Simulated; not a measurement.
# Sc4Si8Pt4, r2SCAN: a self-consistent calculation at fixed positions

Program: an electronic-structure code (development build), plane waves with its own PAW datasets. The cell is a known structure type with other elements put in, then strained and with its atoms displaced. It was generated, and needn't be a real material.

## Input

Lengths are in Å, energies in eV and positions fractional. Keys for the starting density, mixing and convergence are left out.

```yaml
crystal:
  lattice:
    - [6.397658, -0.015219, -0.018306]
    - [-0.009735, 4.12864, -0.002488]
    - [-0.027689, -0.005882, 9.868228]
  atoms:
    - { symbol: Sc, position: [0.242224, 0.271991, 0.314905] }
    - { symbol: Sc, position: [0.268115, 0.725608, 0.817681] }
    - { symbol: Sc, position: [0.74999, 0.259157, 0.182507] }
    - { symbol: Sc, position: [0.746372, 0.7662, 0.678843] }
    - { symbol: Si, position: [0.223477, 0.258437, 0.029802] }
    - { symbol: Si, position: [0.264818, 0.730648, 0.530013] }
    - { symbol: Si, position: [0.759521, 0.223688, 0.469389] }
    - { symbol: Si, position: [0.773501, 0.738489, 0.980363] }
    - { symbol: Pt, position: [0.562755, 0.261808, 0.905645] }
    - { symbol: Pt, position: [0.910353, 0.731907, 0.396326] }
    - { symbol: Pt, position: [0.076437, 0.249553, 0.600207] }
    - { symbol: Pt, position: [0.416902, 0.751017, 0.091211] }
    - { symbol: Si, position: [0.952368, 0.260325, 0.833702] }
    - { symbol: Si, position: [0.546211, 0.744387, 0.34138] }
    - { symbol: Si, position: [0.44129, 0.27473, 0.657639] }
    - { symbol: Si, position: [0.046359, 0.740022, 0.143923] }
kpoints:
  mp_grid: { grid: [3, 4, 2], shift: [0.5, 0.5, 0.0] }
magnetization:
  spin_polarized: false
scf:
  occupations: { method: fermi_dirac }
  lower_state_search: "off"
hamiltonian:
  pseudopotentials: { kind: paw }
  xc: r2scan
basis:
  ecutwfc: 500
```

## Result

- Free energy: -63833.9107 eV per cell, -3989.6194 eV per atom (its zero depends on the PAW datasets)
- Energy extrapolated to zero smearing: -63833.7847 eV per cell
- Valence electrons: 148
- k-points at the start of the run: 12
- Spin: not polarised

Electrons near each atom are the smooth valence density's integral over a sphere (radii in Å: Sc 1.40, Si 1.40, Pt 1.40). The spheres may overlap, only waves up to 11 Å⁻¹ are summed, and the values aren't ionic charges.

| Atom | Electrons |
|---|---|
| Sc 1 | 9.56 |
| Sc 2 | 9.63 |
| Sc 3 | 9.59 |
| Sc 4 | 9.54 |
| Si 5 | 3.66 |
| Si 6 | 3.58 |
| Si 7 | 3.76 |
| Si 8 | 3.57 |
| Pt 9 | 17.23 |
| Pt 10 | 17.35 |
| Pt 11 | 17.39 |
| Pt 12 | 17.30 |
| Si 13 | 3.48 |
| Si 14 | 3.52 |
| Si 15 | 3.57 |
| Si 16 | 3.64 |

Long-wave Fourier components of the smooth valence density, as its integral over the cell times exp(-iG·r), in electrons:

| h k l | d, Å | Re | Im |
|---|---|---|---|
| 0 0 1 | 9.868 | 1.22 | -0.17 |
| 1 0 0 | 6.397 | -0.84 | -0.79 |
| 1 0 -1 | 5.382 | -39.9 | -0.64 |
| 1 0 1 | 5.354 | -35.7 | -4.49 |
| 0 0 2 | 4.934 | 2.77 | -0.57 |
| 0 1 0 | 4.129 | -5.28 | -0.10 |
| 1 0 -2 | 3.918 | 3.33 | 1.30 |
| 1 0 2 | 3.896 | -6.63 | -2.11 |
| 0 1 -1 | 3.810 | -7.78 | -0.72 |
| 0 1 1 | 3.807 | 6.94 | 1.38 |
| 1 -1 0 | 3.477 | 1.23 | 3.27 |
| 1 1 0 | 3.462 | -1.66 | 0.23 |
| 0 0 3 | 3.289 | 4.21 | 0.15 |
| 1 -1 -1 | 3.281 | -21.1 | -3.35 |

This state isn't known to be the ground state.
